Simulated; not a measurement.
# La2Fe2As2O2, a composed functional: a self-consistent calculation at fixed positions

Program: an electronic-structure code (development build), plane waves with its own PAW datasets. The cell is strained, with displaced atoms. It was generated, and needn't be a real material.

## Input

Lengths are in Å, energies in eV and positions fractional. Keys for the starting density, mixing and convergence are left out.

```yaml
crystal:
  lattice:
    - [4.136705, -0.00668, 0.057778]
    - [-0.00668, 4.06585, -0.08843]
    - [0.125153, -0.191547, 8.332275]
  atoms:
    - { symbol: La, position: [0.26001, 0.214723, 0.157349] }
    - { symbol: La, position: [0.720437, 0.738821, 0.849934] }
    - { symbol: Fe, position: [0.770447, 0.256438, 0.489399] }
    - { symbol: Fe, position: [0.27315, 0.726499, 0.485157] }
    - { symbol: As, position: [0.255236, 0.254179, 0.656203] }
    - { symbol: As, position: [0.76289, 0.78182, 0.335992] }
    - { symbol: O, position: [0.764906, 0.233916, 0.990928] }
    - { symbol: O, position: [0.273323, 0.718734, 0.016673] }
kpoints:
  mp_grid: { grid: [4, 5, 2], shift: [0.5, 0.5, 0.5] }
magnetization:
  spin_polarized: false
scf:
  occupations: { method: gaussian, width: 0.0196 }
  lower_state_search: "off"
hamiltonian:
  pseudopotentials: { kind: paw }
  xc: { exchange: r2scan, correlation: pbe }
basis:
  ecutwfc: 500
```

## Result

- Free energy: -32372.1109 eV per cell, -4046.5139 eV per atom (its zero depends on the PAW datasets)
- Energy extrapolated to zero smearing: -32372.1101 eV per cell
- Valence electrons: 96
- k-points at the start of the run: 20
- Spin: not polarised

Electrons near each atom are the smooth valence density's integral over a sphere (radii in Å: La 1.40, Fe 1.40, As 1.40, O 0.95). The spheres may overlap, only waves up to 11 Å⁻¹ are summed, and the values aren't ionic charges.

| Atom | Electrons |
|---|---|
| La 1 | 8.25 |
| La 2 | 8.26 |
| Fe 3 | 15.77 |
| Fe 4 | 15.72 |
| As 5 | 14.26 |
| As 6 | 14.42 |
| O 7 | 5.73 |
| O 8 | 5.75 |

Long-wave Fourier components of the smooth valence density, as its integral over the cell times exp(-iG·r), in electrons:

| h k l | d, Å | Re | Im |
|---|---|---|---|
| 0 0 1 | 8.324 | -23.1 | -3.34 |
| 0 0 2 | 4.162 | 22.2 | 3.42 |
| 1 0 0 | 4.135 | -1.46 | -0.06 |
| 0 1 0 | 4.063 | -0.03 | -0.33 |
| 1 0 1 | 3.747 | 8.05 | -0.84 |
| 0 1 -1 | 3.717 | -10.0 | 4.09 |
| 1 0 -1 | 3.662 | -10.3 | 2.10 |
| 0 1 1 | 3.588 | 12.7 | -2.21 |
| 1 0 2 | 2.977 | -26.6 | 0.35 |
| 0 1 -2 | 2.974 | 20.7 | -1.64 |
| 1 -1 0 | 2.901 | -3.54 | 7.16 |
| 1 1 0 | 2.895 | 4.60 | 0.18 |
| 1 0 -2 | 2.892 | 25.2 | -0.94 |
| 0 1 2 | 2.844 | -26.7 | 0.00 |

This state isn't known to be the ground state.
